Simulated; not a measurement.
# Pr2Cu4, a composed functional: a self-consistent calculation at fixed positions

Program: an electronic-structure code (development build), plane waves with its own PAW datasets. The cell is a known structure type with other elements put in, then strained and with its atoms displaced. It was generated, and needn't be a real material.

## Input

Lengths are in Å, energies in eV and positions fractional. Keys for the starting density, mixing and convergence are left out.

```yaml
crystal:
  lattice:
    - [-0.178284, 3.868012, 3.942122]
    - [3.68474, -0.102785, 3.866623]
    - [3.579978, 3.68775, 0.001977]
  atoms:
    - { symbol: Pr, position: [0.012365, 0.007987, 0.989978] }
    - { symbol: Pr, position: [0.255388, 0.26, 0.23291] }
    - { symbol: Cu, position: [0.628869, 0.605498, 0.631363] }
    - { symbol: Cu, position: [0.126819, 0.632294, 0.624081] }
    - { symbol: Cu, position: [0.6308, 0.640563, 0.126395] }
    - { symbol: Cu, position: [0.625336, 0.120081, 0.638242] }
kpoints:
  mp_grid: { grid: [4, 4, 4], shift: [0.5, 0.0, 0.0] }
magnetization:
  spin_polarized: false
scf:
  occupations: { method: fermi_dirac }
  lower_state_search: "off"
hamiltonian:
  pseudopotentials: { kind: paw }
  xc: { exchange: { slater: 0.17, b88: 0.83 }, correlation: lyp }
basis:
  ecutwfc: 420
```

## Result

- Free energy: -40276.2295 eV per cell, -6712.7049 eV per atom (its zero depends on the PAW datasets)
- Energy extrapolated to zero smearing: -40275.8107 eV per cell
- Valence electrons: 102
- k-points at the start of the run: 32
- Spin: not polarised

Electrons near each atom are the smooth valence density's integral over a sphere (radii in Å: Pr 1.40, Cu 1.40). The spheres may overlap, only waves up to 11 Å⁻¹ are summed, and the values aren't ionic charges.

| Atom | Electrons |
|---|---|
| Pr 1 | 10.59 |
| Pr 2 | 10.57 |
| Cu 3 | 18.55 |
| Cu 4 | 18.49 |
| Cu 5 | 18.56 |
| Cu 6 | 18.52 |

Long-wave Fourier components of the smooth valence density, as its integral over the cell times exp(-iG·r), in electrons:

| h k l | d, Å | Re | Im |
|---|---|---|---|
| 1 0 0 | 4.575 | -14.7 | 15.0 |
| 0 1 0 | 4.458 | -14.9 | 15.1 |
| 1 1 1 | 4.292 | -18.7 | -11.9 |
| 0 0 1 | 4.291 | -12.9 | 16.9 |
| 1 1 0 | 3.902 | -0.15 | -0.11 |
| 1 0 1 | 3.821 | -1.57 | -0.61 |
| 0 1 1 | 3.713 | 3.21 | -0.27 |
| 1 -1 0 | 2.768 | 9.71 | -1.21 |
| 2 1 1 | 2.756 | 9.50 | -3.69 |
| 1 0 -1 | 2.715 | 9.42 | 0.63 |
| 0 1 -1 | 2.704 | 9.32 | -0.15 |
| 1 2 1 | 2.666 | 8.97 | -7.54 |
| 1 1 2 | 2.569 | 8.65 | -0.16 |
| 2 1 0 | 2.380 | 23.9 | 19.2 |

This state isn't known to be the ground state.
